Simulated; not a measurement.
# Ba3FeO, B3LYP: a self-consistent calculation at fixed positions

Program: an electronic-structure code (development build), plane waves with its own PAW datasets. The cell is a known structure type with other elements put in, at an estimated volume. It was generated, and needn't be a real material.

## Input

Lengths are in Å, energies in eV and positions fractional. Keys for the starting density, mixing and convergence are left out.

```yaml
crystal:
  lattice:
    - [5.30718809, 0.0, 0.0]
    - [0.0, 5.30718809, 0.0]
    - [0.0, 0.0, 5.30718809]
  atoms:
    - { symbol: Ba, position: [0.5, 0.0, 0.0], spin: 0.0 }
    - { symbol: Ba, position: [0.0, 0.5, 0.0], spin: 0.0 }
    - { symbol: Ba, position: [0.0, 0.0, 0.5], spin: 0.0 }
    - { symbol: Fe, position: [0.5, 0.5, 0.5], spin: 4.0 }
    - { symbol: O, position: [0.0, 0.0, 0.0], spin: 0.0 }
kpoints:
  mp_grid: { grid: [4, 4, 4], shift: [0, 0, 0] }
magnetization:
  spin_polarized: true
scf:
  occupations: { method: fermi_dirac, width: 0.029 }
hamiltonian:
  pseudopotentials: { kind: paw }
  xc: b3lyp
basis:
  ecutwfc: 420
```

## Result

- Free energy: -22952.5378 eV per cell, -4590.5076 eV per atom (its zero depends on the PAW datasets)
- Energy extrapolated to zero smearing: -22952.5377 eV per cell
- Valence electrons: 52
- k-points at the start of the run: 10
- Spin: collinear
- Total spin moment of the cell: about 2.7 μB

Electrons near each atom are the smooth valence density's integral over a sphere (radii in Å: Ba 1.40, Fe 1.40, O 0.95). The spheres may overlap, only waves up to 11 Å⁻¹ are summed, and the values aren't ionic charges. The spin moments are the program's own, from other spheres that don't overlap.

| Atom | Electrons | Spin moment, μB |
|---|---|---|
| Ba 1 | 7.43 | -0.03 |
| Ba 2 | 7.43 | -0.02 |
| Ba 3 | 7.43 | -0.02 |
| Fe 4 | 15.06 | 3.11 |
| O 5 | 5.70 | 0.00 |

Long-wave Fourier components of the smooth valence density, as its integral over the cell times exp(-iG·r), in electrons:

| h k l | d, Å | Re | Im |
|---|---|---|---|
| 0 0 1 | 5.307 | -1.97 | 0.00 |
| 0 1 0 | 5.307 | -1.97 | 0.00 |
| 1 0 0 | 5.307 | -1.98 | 0.00 |
| 0 1 1 | 3.753 | 13.1 | 0.00 |
| 0 1 -1 | 3.753 | 13.1 | 0.00 |
| 1 0 1 | 3.753 | 13.1 | 0.00 |
| 1 0 -1 | 3.753 | 13.1 | 0.00 |
| 1 1 0 | 3.753 | 13.1 | 0.00 |
| 1 -1 0 | 3.753 | 13.1 | 0.00 |
| 1 1 1 | 3.064 | -17.4 | 0.00 |
| 1 1 -1 | 3.064 | -17.4 | 0.00 |
| 1 -1 1 | 3.064 | -17.4 | 0.00 |
| 1 -1 -1 | 3.064 | -17.4 | 0.00 |
| 0 0 2 | 2.654 | 22.9 | 0.00 |

This state isn't known to be the ground state. A hybrid can settle in a wrong state on a partly filled d or f shell, so these values are doubtful.
